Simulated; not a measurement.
# Ag3Se3As, r2SCAN: a self-consistent calculation at fixed positions

Program: an electronic-structure code (development build), plane waves with its own PAW datasets. The cell is a known structure type with other elements put in, then strained and with its atoms displaced. It was generated, and needn't be a real material.

## Input

Lengths are in Å, energies in eV and positions fractional. Keys for the starting density, mixing and convergence are left out.

```yaml
crystal:
  lattice:
    - [4.579741, 2.672191, 2.189198]
    - [-4.546896, 2.621719, 2.181468]
    - [-0.027288, -5.284043, 2.173432]
  atoms:
    - { symbol: Ag, position: [0.201738, 0.188106, 0.542129] }
    - { symbol: Ag, position: [0.655168, 0.253207, 0.270543] }
    - { symbol: Ag, position: [0.211535, 0.581674, 0.151058] }
    - { symbol: Se, position: [0.66971, 0.610382, 0.03995] }
    - { symbol: Se, position: [0.043625, 0.635981, 0.647429] }
    - { symbol: Se, position: [0.636467, 0.021707, 0.635849] }
    - { symbol: As, position: [0.724968, 0.729263, 0.739468] }
kpoints:
  mp_grid: { grid: [4, 4, 4], shift: [0.0, 0.5, 0.5] }
magnetization:
  spin_polarized: false
scf:
  occupations: { method: fermi_dirac, width: 0.1158 }
  lower_state_search: "off"
hamiltonian:
  pseudopotentials: { kind: paw }
  xc: r2scan
basis:
  ecutwfc: 500
```

## Result

- Free energy: -44106.5992 eV per cell, -6300.9427 eV per atom (its zero depends on the PAW datasets)
- Energy extrapolated to zero smearing: -44106.5345 eV per cell
- Valence electrons: 120
- k-points at the start of the run: 32
- Spin: not polarised

Electrons near each atom are the smooth valence density's integral over a sphere (radii in Å: Ag 1.40, Se 1.40, As 1.40). The spheres may overlap, only waves up to 11 Å⁻¹ are summed, and the values aren't ionic charges.

| Atom | Electrons |
|---|---|
| Ag 1 | 17.83 |
| Ag 2 | 17.99 |
| Ag 3 | 17.84 |
| Se 4 | 15.31 |
| Se 5 | 15.21 |
| Se 6 | 15.34 |
| As 7 | 14.97 |

Long-wave Fourier components of the smooth valence density, as its integral over the cell times exp(-iG·r), in electrons:

| h k l | d, Å | Re | Im |
|---|---|---|---|
| 1 0 0 | 5.059 | -4.74 | 13.4 |
| 0 0 1 | 5.040 | -13.1 | 5.53 |
| 0 1 0 | 5.033 | -15.9 | 6.58 |
| 1 0 -1 | 4.597 | 0.23 | -0.32 |
| 1 -1 0 | 4.563 | -4.39 | -2.00 |
| 0 1 -1 | 4.553 | -4.76 | 6.24 |
| 1 1 -1 | 3.396 | 11.8 | 27.1 |
| 1 -1 -1 | 3.392 | 5.71 | -13.2 |
| 1 -1 1 | 3.373 | 2.81 | 18.3 |
| 1 1 0 | 3.028 | -18.0 | 16.5 |
| 0 1 1 | 3.022 | -40.0 | 32.5 |
| 1 0 1 | 3.021 | -15.4 | 16.4 |
| 2 0 -1 | 2.738 | -4.30 | -2.30 |
| 1 0 -2 | 2.729 | 12.2 | -10.6 |

This state isn't known to be the ground state.
